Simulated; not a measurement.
# Ga2Mn, a composed functional: a self-consistent calculation at fixed positions

Program: an electronic-structure code (development build), plane waves with its own PAW datasets. The cell is a known structure type with other elements put in, at an estimated volume. It was generated, and needn't be a real material.

## Input

Lengths are in Å, energies in eV and positions fractional. Keys for the starting density, mixing and convergence are left out.

```yaml
crystal:
  lattice:
    - [2.799994, 0.0, 0.0]
    - [0.0, 2.799994, 0.0]
    - [0.0, 0.0, 5.777091]
  atoms:
    - { symbol: Ga, position: [0.5, 0.5, 0.295] }
    - { symbol: Ga, position: [0.5, 0.5, 0.705] }
    - { symbol: Mn, position: [0.0, 0.0, 0.0], spin: 4.5 }
kpoints:
  mp_grid: { grid: [6, 6, 3], shift: [0, 0, 0] }
magnetization:
  spin_polarized: true
scf:
  occupations: { method: fermi_dirac }
hamiltonian:
  pseudopotentials: { kind: paw }
  xc:
    exchange: pbe
    correlation: pbe
    exx: { coeff: 0.282, omega: 0.155 }
basis:
  ecutwfc: 420
```

## Result

- Free energy: -11465.1355 eV per cell, -3821.7118 eV per atom (its zero depends on the PAW datasets)
- Energy extrapolated to zero smearing: -11465.1252 eV per cell
- Valence electrons: 41
- k-points at the start of the run: 20
- Spin: collinear
- Total spin moment of the cell: about 3.4 μB

Electrons near each atom are the smooth valence density's integral over a sphere (radii in Å: Ga 1.40, Mn 1.40). The spheres may overlap, only waves up to 11 Å⁻¹ are summed, and the values aren't ionic charges. The spin moments are the program's own, from other spheres that don't overlap.

| Atom | Electrons | Spin moment, μB |
|---|---|---|
| Ga 1 | 12.25 | -0.08 |
| Ga 2 | 12.25 | -0.08 |
| Mn 3 | 14.64 | 3.67 |

Long-wave Fourier components of the smooth valence density, as its integral over the cell times exp(-iG·r), in electrons:

| h k l | d, Å | Re | Im |
|---|---|---|---|
| 0 0 1 | 5.777 | 6.92 | 0.00 |
| 0 0 2 | 2.889 | -4.82 | 0.00 |
| 0 1 0 | 2.800 | -7.58 | 0.00 |
| 1 0 0 | 2.800 | -7.58 | 0.00 |
| 0 1 1 | 2.520 | 13.8 | 0.00 |
| 0 1 -1 | 2.520 | 13.8 | 0.00 |
| 1 0 1 | 2.520 | 13.8 | 0.00 |
| 1 0 -1 | 2.520 | 13.8 | 0.00 |
| 0 1 2 | 2.010 | 19.3 | 0.00 |
| 0 1 -2 | 2.010 | 19.3 | 0.00 |
| 1 0 2 | 2.010 | 19.3 | 0.00 |
| 1 0 -2 | 2.010 | 19.3 | 0.00 |
| 1 1 0 | 1.980 | 21.1 | 0.00 |
| 1 -1 0 | 1.980 | 21.1 | 0.00 |

This state isn't known to be the ground state.
